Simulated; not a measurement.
# Cu2Au2K2, PBEsol: a self-consistent calculation at fixed positions

Program: an electronic-structure code (development build), plane waves with its own PAW datasets. The cell is a known structure type with other elements put in, at an estimated volume. It was generated, and needn't be a real material.

## Input

Lengths are in Å, energies in eV and positions fractional. Keys for the starting density, mixing and convergence are left out.

```yaml
crystal:
  lattice:
    - [4.466485, 0.0, 0.0]
    - [-2.233242, 3.868091, 0.0]
    - [0.0, 0.0, 8.296298]
  atoms:
    - { symbol: Cu, position: [0.3333, 0.6667, 0.75] }
    - { symbol: Cu, position: [0.6666, 0.3333, 0.25] }
    - { symbol: Au, position: [0.3333, 0.6667, 0.25] }
    - { symbol: Au, position: [0.6666, 0.3333, 0.75] }
    - { symbol: K, position: [0.0, 0.0, 0.0] }
    - { symbol: K, position: [0.0, 0.0, 0.5] }
kpoints:
  mp_grid: { grid: [5, 5, 2], shift: [0.0, 0.0, 0.5] }
magnetization:
  spin_polarized: false
scf:
  occupations: { method: fermi_dirac, width: 0.0192 }
  lower_state_search: "off"
hamiltonian:
  pseudopotentials: { kind: paw }
  xc: pbesol
basis:
  ecutwfc: 420
```

## Result

- Free energy: -42222.8419 eV per cell, -7037.1403 eV per atom (its zero depends on the PAW datasets)
- Energy extrapolated to zero smearing: -42222.8419 eV per cell
- Valence electrons: 94
- k-points at the start of the run: 9
- Spin: not polarised

Electrons near each atom are the smooth valence density's integral over a sphere (radii in Å: Cu 1.40, Au 1.40, K 1.40). The spheres may overlap, only waves up to 11 Å⁻¹ are summed, and the values aren't ionic charges.

| Atom | Electrons |
|---|---|
| Cu 1 | 18.43 |
| Cu 2 | 18.43 |
| Au 3 | 17.84 |
| Au 4 | 17.84 |
| K 5 | 7.89 |
| K 6 | 7.89 |

Long-wave Fourier components of the smooth valence density, as its integral over the cell times exp(-iG·r), in electrons:

| h k l | d, Å | Re | Im |
|---|---|---|---|
| 0 0 2 | 4.148 | -49.3 | 0.00 |
| 0 1 0 | 3.868 | -17.8 | 0.00 |
| 1 -1 0 | 3.868 | -17.8 | -0.01 |
| 1 0 0 | 3.868 | -17.8 | -0.01 |
| 0 1 1 | 3.506 | -3.94 | 0.00 |
| 0 1 -1 | 3.506 | 3.94 | 0.00 |
| 1 0 1 | 3.506 | 3.94 | 0.00 |
| 1 0 -1 | 3.506 | -3.94 | 0.00 |
| 1 -1 1 | 3.506 | -3.94 | 0.00 |
| 1 -1 -1 | 3.506 | 3.94 | 0.00 |
| 0 1 2 | 2.829 | 34.8 | 0.00 |
| 0 1 -2 | 2.829 | 34.8 | 0.00 |
| 1 0 2 | 2.829 | 34.8 | 0.01 |
| 1 0 -2 | 2.829 | 34.8 | 0.01 |

This state isn't known to be the ground state.
